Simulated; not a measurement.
# Se4SbCu3, LDA: a self-consistent calculation at fixed positions

Program: an electronic-structure code (development build), plane waves with its own PAW datasets. The cell is a crystal's, with a point defect. It was generated, and needn't be a real material.

## Input

Lengths are in Å, energies in eV and positions fractional. Keys for the starting density, mixing and convergence are left out.

```yaml
crystal:
  lattice:
    - [0.007469, 5.628687, -0.021331]
    - [5.620105, 0.007469, 0.021439]
    - [2.792427, 2.839331, -5.637891]
  atoms:
    - { symbol: Se, position: [0.583094, 0.49589, 0.979789] }
    - { symbol: Sb, position: [0.989521, 0.00111, 0.968746] }
    - { symbol: Se, position: [0.599995, 0.585399, 0.316414] }
    - { symbol: Se, position: [0.38365, 0.887963, 0.765913] }
    - { symbol: Cu, position: [0.120363, 0.11007, 0.241407] }
    - { symbol: Se, position: [0.922907, 0.396497, 0.762294] }
    - { symbol: Cu, position: [0.746721, 0.208786, 0.521582] }
    - { symbol: Cu, position: [0.25741, 0.716529, 0.524147] }
kpoints:
  mp_grid: { grid: [4, 4, 3], shift: [0.0, 0.5, 0.0] }
magnetization:
  spin_polarized: false
scf:
  occupations: { method: fermi_dirac, width: 0.0111 }
  lower_state_search: "off"
hamiltonian:
  pseudopotentials: { kind: paw }
  xc: lda
basis:
  ecutwfc: 420
```

## Result

- Free energy: -47530.4867 eV per cell, -5941.3108 eV per atom (its zero depends on the PAW datasets)
- Energy extrapolated to zero smearing: -47530.4862 eV per cell
- Valence electrons: 136
- k-points at the start of the run: 24
- Spin: not polarised

Electrons near each atom are the smooth valence density's integral over a sphere (radii in Å: Se 1.40, Sb 1.40, Cu 1.40). The spheres may overlap, only waves up to 11 Å⁻¹ are summed, and the values aren't ionic charges.

| Atom | Electrons |
|---|---|
| Se 1 | 15.21 |
| Sb 2 | 13.52 |
| Se 3 | 15.15 |
| Se 4 | 15.29 |
| Cu 5 | 18.33 |
| Se 6 | 15.73 |
| Cu 7 | 18.56 |
| Cu 8 | 18.85 |

Long-wave Fourier components of the smooth valence density, as its integral over the cell times exp(-iG·r), in electrons:

| h k l | d, Å | Re | Im |
|---|---|---|---|
| 0 0 1 | 5.638 | -10.6 | 6.90 |
| 1 0 1 | 5.051 | 3.88 | 3.36 |
| 0 1 0 | 5.045 | 0.20 | -3.56 |
| 1 0 0 | 5.021 | 2.25 | 1.14 |
| 0 1 1 | 5.015 | -2.24 | -5.96 |
| 1 1 1 | 3.982 | -15.3 | -16.2 |
| 1 -1 0 | 3.972 | -6.12 | 1.67 |
| 1 -1 1 | 3.263 | 38.1 | -61.3 |
| 1 1 0 | 3.253 | 48.8 | -45.3 |
| 1 1 2 | 3.253 | 60.7 | 44.6 |
| 1 -1 -1 | 3.231 | 45.7 | 36.9 |
| 1 0 2 | 3.137 | -15.5 | 7.30 |
| 0 1 -1 | 3.135 | 6.84 | -0.48 |
| 1 0 -1 | 3.115 | 6.99 | 3.06 |

This state isn't known to be the ground state.
